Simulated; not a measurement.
# Ru2Br6, PBEsol: a self-consistent calculation at fixed positions

Program: an electronic-structure code (development build), plane waves with its own PAW datasets. The cell matches entry 4000457 of the Crystallography Open Database, at 0.975 times its volume per atom.

## Input

Lengths are in Å, energies in eV and positions fractional. Keys for the starting density, mixing and convergence are left out.

```yaml
crystal:
  lattice:
    - [6.43230467, 0.0, 0.0]
    - [-3.21615234, 5.57053944, 0.0]
    - [0.0, 0.0, 5.80915192]
  atoms:
    - { symbol: Ru, position: [0.0, 0.0, 0.0] }
    - { symbol: Ru, position: [0.0, 0.0, 0.5] }
    - { symbol: Br, position: [0.3107, 0.3107, 0.25] }
    - { symbol: Br, position: [0.0, 0.3107, 0.75] }
    - { symbol: Br, position: [0.6893, 0.0, 0.25] }
    - { symbol: Br, position: [0.6893, 0.6893, 0.75] }
    - { symbol: Br, position: [0.0, 0.6893, 0.25] }
    - { symbol: Br, position: [0.3107, 0.0, 0.75] }
kpoints:
  mp_grid: { grid: [3, 3, 3], shift: [0.0, 0.0, 0.5] }
magnetization:
  spin_polarized: true
scf:
  occupations: { method: methfessel_paxton, width: 0.1543 }
hamiltonian:
  pseudopotentials: { kind: paw }
  xc: pbesol
basis:
  ecutwfc: 420
```

## Result

- Free energy: -28054.3613 eV per cell, -3506.7952 eV per atom (its zero depends on the PAW datasets)
- Energy extrapolated to zero smearing: -28054.3579 eV per cell
- Valence electrons: 74
- k-points at the start of the run: 6
- Spin: collinear, with every site's spin moment under 0.01 μB

Electrons near each atom are the smooth valence density's integral over a sphere (radii in Å: Ru 1.40, Br 1.40). The spheres may overlap, only waves up to 11 Å⁻¹ are summed, and the values aren't ionic charges.

| Atom | Electrons |
|---|---|
| Ru 1 | 15.28 |
| Ru 2 | 15.28 |
| Br 3 | 6.13 |
| Br 4 | 6.13 |
| Br 5 | 6.13 |
| Br 6 | 6.13 |
| Br 7 | 6.13 |
| Br 8 | 6.13 |

Long-wave Fourier components of the smooth valence density, as its integral over the cell times exp(-iG·r), in electrons:

| h k l | d, Å | Re | Im |
|---|---|---|---|
| 1 0 0 | 5.571 | 29.8 | 0.00 |
| 0 1 0 | 5.571 | 29.8 | 0.00 |
| 1 -1 0 | 5.571 | 29.8 | 0.00 |
| 1 -2 0 | 3.216 | 11.1 | 0.00 |
| 2 -1 0 | 3.216 | 11.1 | 0.00 |
| 1 1 0 | 3.216 | 11.1 | 0.00 |
| 0 0 2 | 2.905 | 2.60 | 0.00 |
| 2 -1 1 | 2.814 | -12.5 | 0.00 |
| 2 -1 -1 | 2.814 | 12.5 | 0.00 |
| 1 1 1 | 2.814 | 12.5 | 0.00 |
| 1 1 -1 | 2.814 | -12.5 | 0.00 |
| 1 -2 1 | 2.814 | 12.5 | 0.00 |
| 1 -2 -1 | 2.814 | -12.5 | 0.00 |
| 2 0 0 | 2.785 | 15.3 | 0.00 |

This state isn't known to be the ground state.
